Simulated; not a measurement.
# BiBa2Sb2, a composed functional: a self-consistent calculation at fixed positions

Program: an electronic-structure code (development build), plane waves with its own PAW datasets. The cell matches entry 4311687 of the Crystallography Open Database, at 1.000 times its volume per atom.

## Input

Lengths are in Å, energies in eV and positions fractional. Keys for the starting density, mixing and convergence are left out.

```yaml
crystal:
  lattice:
    - [-2.401097, 3.843575, 4.949582]
    - [4.802194, 0.0, 0.0]
    - [2.401097, 3.843575, -4.949582]
  atoms:
    - { symbol: Bi, position: [0.0, 0.0, 0.0] }
    - { symbol: Ba, position: [0.72021, 0.22021, 0.27979] }
    - { symbol: Ba, position: [0.27979, 0.77979, 0.72021] }
    - { symbol: Sb, position: [0.7016, 0.5, 0.7016] }
    - { symbol: Sb, position: [0.2984, 0.5, 0.2984] }
kpoints:
  mp_grid: { grid: [3, 4, 3], shift: [0.5, 0.0, 0.5] }
magnetization:
  spin_polarized: false
scf:
  occupations: { method: methfessel_paxton, width: 0.1606 }
  lower_state_search: "off"
hamiltonian:
  pseudopotentials: { kind: paw }
  xc: { exchange: { b88: 0.18, rpw86: 0.82 }, correlation: pbe }
basis:
  ecutwfc: 420
```

## Result

- Free energy: -37537.3572 eV per cell, -7507.4714 eV per atom (its zero depends on the PAW datasets)
- Energy extrapolated to zero smearing: -37537.3575 eV per cell
- Valence electrons: 65
- k-points at the start of the run: 14
- Spin: not polarised

Electrons near each atom are the smooth valence density's integral over a sphere (radii in Å: Bi 1.40, Ba 1.40, Sb 1.40). The spheres may overlap, only waves up to 11 Å⁻¹ are summed, and the values aren't ionic charges.

| Atom | Electrons |
|---|---|
| Bi 1 | 12.81 |
| Ba 2 | 7.37 |
| Ba 3 | 7.37 |
| Sb 4 | 13.13 |
| Sb 5 | 13.13 |

Long-wave Fourier components of the smooth valence density, as its integral over the cell times exp(-iG·r), in electrons:

| h k l | d, Å | Re | Im |
|---|---|---|---|
| 0 0 1 | 6.072 | 2.08 | 0.00 |
| 1 0 0 | 6.072 | 2.08 | 0.00 |
| 1 0 -1 | 4.950 | 23.8 | 0.00 |
| 0 1 0 | 4.321 | -9.95 | 0.00 |
| 1 -1 -1 | 4.321 | -9.94 | 0.00 |
| 0 1 1 | 4.073 | 6.45 | 0.00 |
| 1 -1 0 | 4.073 | 6.45 | 0.00 |
| 1 0 1 | 3.844 | 2.23 | 0.00 |
| 0 1 -1 | 3.145 | 20.7 | 0.00 |
| 1 1 0 | 3.145 | 20.7 | 0.00 |
| 2 -1 -1 | 3.145 | 20.7 | 0.00 |
| 1 -1 -2 | 3.145 | 20.7 | 0.00 |
| 0 0 2 | 3.036 | -13.3 | 0.00 |
| 2 0 0 | 3.036 | -13.3 | 0.00 |

This state isn't known to be the ground state.
